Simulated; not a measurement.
# GeRb2F6, PBE: a self-consistent calculation at fixed positions

Program: an electronic-structure code (development build), plane waves with its own PAW datasets. The cell is a known structure type with other elements put in, then strained and with its atoms displaced. It was generated, and needn't be a real material.

## Input

Lengths are in Å, energies in eV and positions fractional. Keys for the starting density, mixing and convergence are left out.

```yaml
crystal:
  lattice:
    - [-0.1472, 4.37126, 4.504607]
    - [4.425826, -0.076449, 4.433856]
    - [4.443214, 4.317897, -0.093837]
  atoms:
    - { symbol: Ge, position: [0.003873, 0.007908, 0.00348] }
    - { symbol: Rb, position: [0.264856, 0.222869, 0.258695] }
    - { symbol: Rb, position: [0.767105, 0.746855, 0.738539] }
    - { symbol: F, position: [0.799863, 0.208706, 0.209597] }
    - { symbol: F, position: [0.190619, 0.818623, 0.202021] }
    - { symbol: F, position: [0.191507, 0.817784, 0.803419] }
    - { symbol: F, position: [0.783524, 0.216867, 0.797759] }
    - { symbol: F, position: [0.198929, 0.199891, 0.772236] }
    - { symbol: F, position: [0.809724, 0.781382, 0.20793] }
kpoints:
  mp_grid: { grid: [4, 4, 4], shift: [0.5, 0.5, 0.0] }
magnetization:
  spin_polarized: false
scf:
  occupations: { method: fermi_dirac }
  lower_state_search: "off"
hamiltonian:
  pseudopotentials: { kind: paw }
  xc: pbe
basis:
  ecutwfc: 420
```

## Result

- Free energy: -15687.4408 eV per cell, -1743.0490 eV per atom (its zero depends on the PAW datasets)
- Energy extrapolated to zero smearing: -15687.4408 eV per cell
- Valence electrons: 74
- k-points at the start of the run: 32
- Spin: not polarised

Electrons near each atom are the smooth valence density's integral over a sphere (radii in Å: Ge 1.40, Rb 1.40, F 0.96). The spheres may overlap, only waves up to 11 Å⁻¹ are summed, and the values aren't ionic charges.

| Atom | Electrons |
|---|---|
| Ge 1 | 15.50 |
| Rb 2 | 7.44 |
| Rb 3 | 7.43 |
| F 4 | 6.72 |
| F 5 | 6.81 |
| F 6 | 6.77 |
| F 7 | 6.71 |
| F 8 | 6.76 |
| F 9 | 6.71 |

Long-wave Fourier components of the smooth valence density, as its integral over the cell times exp(-iG·r), in electrons:

| h k l | d, Å | Re | Im |
|---|---|---|---|
| 1 0 0 | 5.261 | 24.4 | 0.09 |
| 0 0 1 | 5.177 | 21.1 | -0.23 |
| 0 1 0 | 5.156 | 24.4 | -1.13 |
| 1 1 1 | 5.037 | 23.6 | -1.02 |
| 1 1 0 | 4.514 | 14.0 | -2.19 |
| 0 1 1 | 4.504 | 14.3 | -0.65 |
| 1 0 1 | 4.381 | 14.0 | -0.01 |
| 1 0 -1 | 3.248 | 11.4 | 0.14 |
| 1 -1 0 | 3.188 | 11.9 | -5.24 |
| 0 1 -1 | 3.153 | 10.4 | 1.08 |
| 2 1 1 | 3.135 | 11.8 | -3.84 |
| 1 2 1 | 3.132 | 11.7 | -1.84 |
| 1 1 2 | 3.096 | 10.4 | 2.25 |
| 1 -1 -1 | 2.759 | 6.57 | -0.74 |

This state isn't known to be the ground state.
